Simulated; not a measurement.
# Ag2Cs2Se6Zn2, PBEsol: a self-consistent calculation at fixed positions

Program: an electronic-structure code (development build), plane waves with its own PAW datasets. The cell is a known structure type with other elements put in, at an estimated volume. It was generated, and needn't be a real material.

## Input

Lengths are in Å, energies in eV and positions fractional. Keys for the starting density, mixing and convergence are left out.

```yaml
crystal:
  lattice:
    - [4.04004, 0.0, 0.0]
    - [2.02002, -7.760928, 0.0]
    - [0.0, 0.0, -10.655476]
  atoms:
    - { symbol: Ag, position: [0.0, 0.0, 0.0] }
    - { symbol: Ag, position: [0.0, 0.0, 0.5] }
    - { symbol: Cs, position: [0.74114, 0.51772, 0.75] }
    - { symbol: Cs, position: [0.25886, 0.48228, 0.25] }
    - { symbol: Se, position: [0.38191, 0.23618, 0.94343] }
    - { symbol: Se, position: [0.61809, 0.76382, 0.44343] }
    - { symbol: Se, position: [0.61809, 0.76382, 0.05657] }
    - { symbol: Se, position: [0.38191, 0.23618, 0.55657] }
    - { symbol: Se, position: [0.05438, 0.89124, 0.75] }
    - { symbol: Se, position: [0.94562, 0.10876, 0.25] }
    - { symbol: Zn, position: [0.4595, 0.081, 0.75] }
    - { symbol: Zn, position: [0.5405, 0.919, 0.25] }
kpoints:
  mp_grid: { grid: [5, 3, 2], shift: [0.5, 0.0, 0.5] }
magnetization:
  spin_polarized: false
scf:
  occupations: { method: fermi_dirac, width: 0.0278 }
  lower_state_search: "off"
hamiltonian:
  pseudopotentials: { kind: paw }
  xc: pbesol
total_charge: 1
basis:
  ecutwfc: 420
```

## Result

- Free energy: -65335.1874 eV per cell, -5444.5989 eV per atom (its zero depends on the PAW datasets)
- Energy extrapolated to zero smearing: -65335.1682 eV per cell
- Valence electrons: 175
- k-points at the start of the run: 8
- Spin: not polarised

Electrons near each atom are the smooth valence density's integral over a sphere (radii in Å: Ag 1.40, Cs 1.40, Se 1.40, Zn 1.40). The spheres may overlap, only waves up to 11 Å⁻¹ are summed, and the values aren't ionic charges.

| Atom | Electrons |
|---|---|
| Ag 1 | 17.86 |
| Ag 2 | 17.86 |
| Cs 3 | 6.67 |
| Cs 4 | 6.67 |
| Se 5 | 14.83 |
| Se 6 | 14.83 |
| Se 7 | 14.83 |
| Se 8 | 14.83 |
| Se 9 | 14.89 |
| Se 10 | 14.89 |
| Zn 11 | 11.39 |
| Zn 12 | 11.39 |

Long-wave Fourier components of the smooth valence density, as its integral over the cell times exp(-iG·r), in electrons:

| h k l | d, Å | Re | Im |
|---|---|---|---|
| 0 1 0 | 7.761 | 68.7 | 0.00 |
| 0 1 1 | 6.273 | 10.8 | 0.00 |
| 0 1 -1 | 6.273 | -10.8 | 0.00 |
| 0 0 2 | 5.328 | 14.1 | 0.00 |
| 0 1 2 | 4.392 | 6.78 | 0.00 |
| 0 1 -2 | 4.392 | 6.78 | 0.00 |
| 1 0 0 | 3.910 | -2.99 | 0.00 |
| 1 1 0 | 3.910 | -2.99 | 0.00 |
| 0 2 0 | 3.881 | 3.70 | 0.00 |
| 1 0 1 | 3.671 | 15.9 | 0.00 |
| 1 0 -1 | 3.671 | -15.9 | 0.00 |
| 1 1 1 | 3.671 | -15.9 | 0.00 |
| 1 1 -1 | 3.671 | 15.9 | 0.00 |
| 0 2 1 | 3.646 | -3.22 | 0.00 |

This state isn't known to be the ground state.
